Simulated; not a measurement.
# Ge3Lu, r2SCAN: a self-consistent calculation at fixed positions

Program: an electronic-structure code (development build), plane waves with its own PAW datasets. The cell is a known structure type with other elements put in, at an estimated volume. It was generated, and needn't be a real material.

## Input

Lengths are in Å, energies in eV and positions fractional. Keys for the starting density, mixing and convergence are left out.

```yaml
crystal:
  lattice:
    - [4.213203, 0.0, 0.0]
    - [0.0, 4.213203, 0.0]
    - [0.0, 0.0, 4.213203]
  atoms:
    - { symbol: Ge, position: [0.0, 0.5, 0.5] }
    - { symbol: Ge, position: [0.5, 0.0, 0.5] }
    - { symbol: Ge, position: [0.5, 0.5, 0.0] }
    - { symbol: Lu, position: [0.0, 0.0, 0.0] }
kpoints:
  mp_grid: { grid: [4, 4, 4], shift: [0.0, 0.0, 0.0] }
magnetization:
  spin_polarized: false
scf:
  occupations: { method: fermi_dirac }
  lower_state_search: "off"
hamiltonian:
  pseudopotentials: { kind: paw }
  xc: r2scan
basis:
  ecutwfc: 500
```

## Result

- Free energy: -27653.4351 eV per cell, -6913.3588 eV per atom (its zero depends on the PAW datasets)
- Energy extrapolated to zero smearing: -27653.4019 eV per cell
- Valence electrons: 67
- k-points at the start of the run: 10
- Spin: not polarised

Electrons near each atom are the smooth valence density's integral over a sphere (radii in Å: Ge 1.40, Lu 1.40). The spheres may overlap, only waves up to 11 Å⁻¹ are summed, and the values aren't ionic charges.

| Atom | Electrons |
|---|---|
| Ge 1 | 12.89 |
| Ge 2 | 12.89 |
| Ge 3 | 12.89 |
| Lu 4 | 22.86 |

Long-wave Fourier components of the smooth valence density, as the integral over the cell of the density times exp(-iG·r), in electrons:

| h k l | d, Å | Re | Im |
|---|---|---|---|
| 0 0 1 | 4.213 | 8.83 | 0.00 |
| 0 1 0 | 4.213 | 8.83 | 0.00 |
| 1 0 0 | 4.213 | 8.83 | 0.00 |
| 0 1 1 | 2.979 | 7.40 | 0.00 |
| 0 1 -1 | 2.979 | 7.40 | 0.00 |
| 1 0 1 | 2.979 | 7.40 | 0.00 |
| 1 0 -1 | 2.979 | 7.40 | 0.00 |
| 1 1 0 | 2.979 | 7.40 | 0.00 |
| 1 -1 0 | 2.979 | 7.40 | 0.00 |
| 1 1 1 | 2.433 | 40.2 | 0.00 |
| 1 1 -1 | 2.433 | 40.2 | 0.00 |
| 1 -1 1 | 2.433 | 40.2 | 0.00 |
| 1 -1 -1 | 2.433 | 40.2 | 0.00 |
| 0 0 2 | 2.107 | 35.9 | 0.00 |

This state isn't known to be the ground state.
